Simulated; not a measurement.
# Ga7P8, r2SCAN: a self-consistent calculation at fixed positions

Program: an electronic-structure code (development build), plane waves with its own PAW datasets. The cell is a crystal's, with a point defect. It was generated, and needn't be a real material.

## Input

Lengths are in Å, energies in eV and positions fractional. Keys for the starting density, mixing and convergence are left out.

```yaml
crystal:
  lattice:
    - [0.0, 5.47379761, 5.47379761]
    - [5.47379761, 0.0, 5.47379761]
    - [5.47379761, 5.47379761, 0.0]
  atoms:
    - { symbol: Ga, position: [0.0, 0.0, 0.5] }
    - { symbol: Ga, position: [0.0, 0.5, 0.0] }
    - { symbol: Ga, position: [0.0, 0.5, 0.5] }
    - { symbol: Ga, position: [0.5, 0.0, 0.0] }
    - { symbol: Ga, position: [0.5, 0.0, 0.5] }
    - { symbol: Ga, position: [0.5, 0.5, 0.0] }
    - { symbol: Ga, position: [0.5, 0.5, 0.5] }
    - { symbol: P, position: [0.125, 0.125, 0.125], spin: 0.25 }
    - { symbol: P, position: [0.125, 0.125, 0.625], spin: 0.25 }
    - { symbol: P, position: [0.125, 0.625, 0.125], spin: 0.25 }
    - { symbol: P, position: [0.125, 0.625, 0.625] }
    - { symbol: P, position: [0.625, 0.125, 0.125], spin: 0.25 }
    - { symbol: P, position: [0.625, 0.125, 0.625] }
    - { symbol: P, position: [0.625, 0.625, 0.125] }
    - { symbol: P, position: [0.625, 0.625, 0.625] }
kpoints:
  mp_grid: { grid: [3, 3, 3], shift: [0.0, 0.0, 0.0] }
magnetization:
  spin_polarized: true
scf:
  occupations: { method: fermi_dirac, width: 0.0679 }
hamiltonian:
  pseudopotentials: { kind: paw }
  xc: r2scan
basis:
  ecutwfc: 500
total_charge: -2
```

## Result

- Free energy: -32596.3881 eV per cell, -2173.0925 eV per atom (its zero depends on the PAW datasets)
- Energy extrapolated to zero smearing: -32596.3579 eV per cell
- Valence electrons: 133
- k-points at the start of the run: 4
- Spin: collinear
- Total spin moment of the cell: about 0.9 μB

Electrons near each atom are the smooth valence density's integral over a sphere (radii in Å: Ga 1.40, P 1.39). The spheres may overlap, only waves up to 11 Å⁻¹ are summed, and the values aren't ionic charges. The spin moments are the program's own, from other spheres that don't overlap.

| Atom | Electrons | Spin moment, μB |
|---|---|---|
| Ga 1 | 12.36 | 0.00 |
| Ga 2 | 12.36 | 0.00 |
| Ga 3 | 12.36 | 0.00 |
| Ga 4 | 12.36 | 0.00 |
| Ga 5 | 12.36 | 0.00 |
| Ga 6 | 12.36 | 0.00 |
| Ga 7 | 12.34 | 0.00 |
| P 8 | 4.57 | 0.13 |
| P 9 | 4.57 | 0.13 |
| P 10 | 4.57 | 0.13 |
| P 11 | 4.73 | 0.00 |
| P 12 | 4.57 | 0.13 |
| P 13 | 4.73 | 0.00 |
| P 14 | 4.73 | 0.00 |
| P 15 | 4.73 | 0.00 |

Long-wave Fourier components of the smooth valence density, as its integral over the cell times exp(-iG·r), in electrons:

| h k l | d, Å | Re | Im |
|---|---|---|---|
| 0 0 1 | 6.321 | -11.5 | -0.17 |
| 0 1 0 | 6.321 | -11.5 | -0.17 |
| 1 0 0 | 6.321 | -11.5 | -0.17 |
| 1 1 1 | 6.321 | -11.5 | 0.17 |
| 0 1 1 | 5.474 | -11.3 | 0.00 |
| 1 0 1 | 5.474 | -11.3 | 0.00 |
| 1 1 0 | 5.474 | -11.3 | 0.00 |
| 0 1 -1 | 3.871 | -10.0 | 0.00 |
| 1 0 -1 | 3.871 | -10.0 | 0.00 |
| 1 1 2 | 3.871 | -10.0 | 0.00 |
| 1 -1 0 | 3.871 | -10.0 | 0.00 |
| 1 2 1 | 3.871 | -10.0 | 0.00 |
| 2 1 1 | 3.871 | -10.0 | 0.00 |
| 0 1 2 | 3.301 | -9.46 | 0.10 |

This state isn't known to be the ground state.
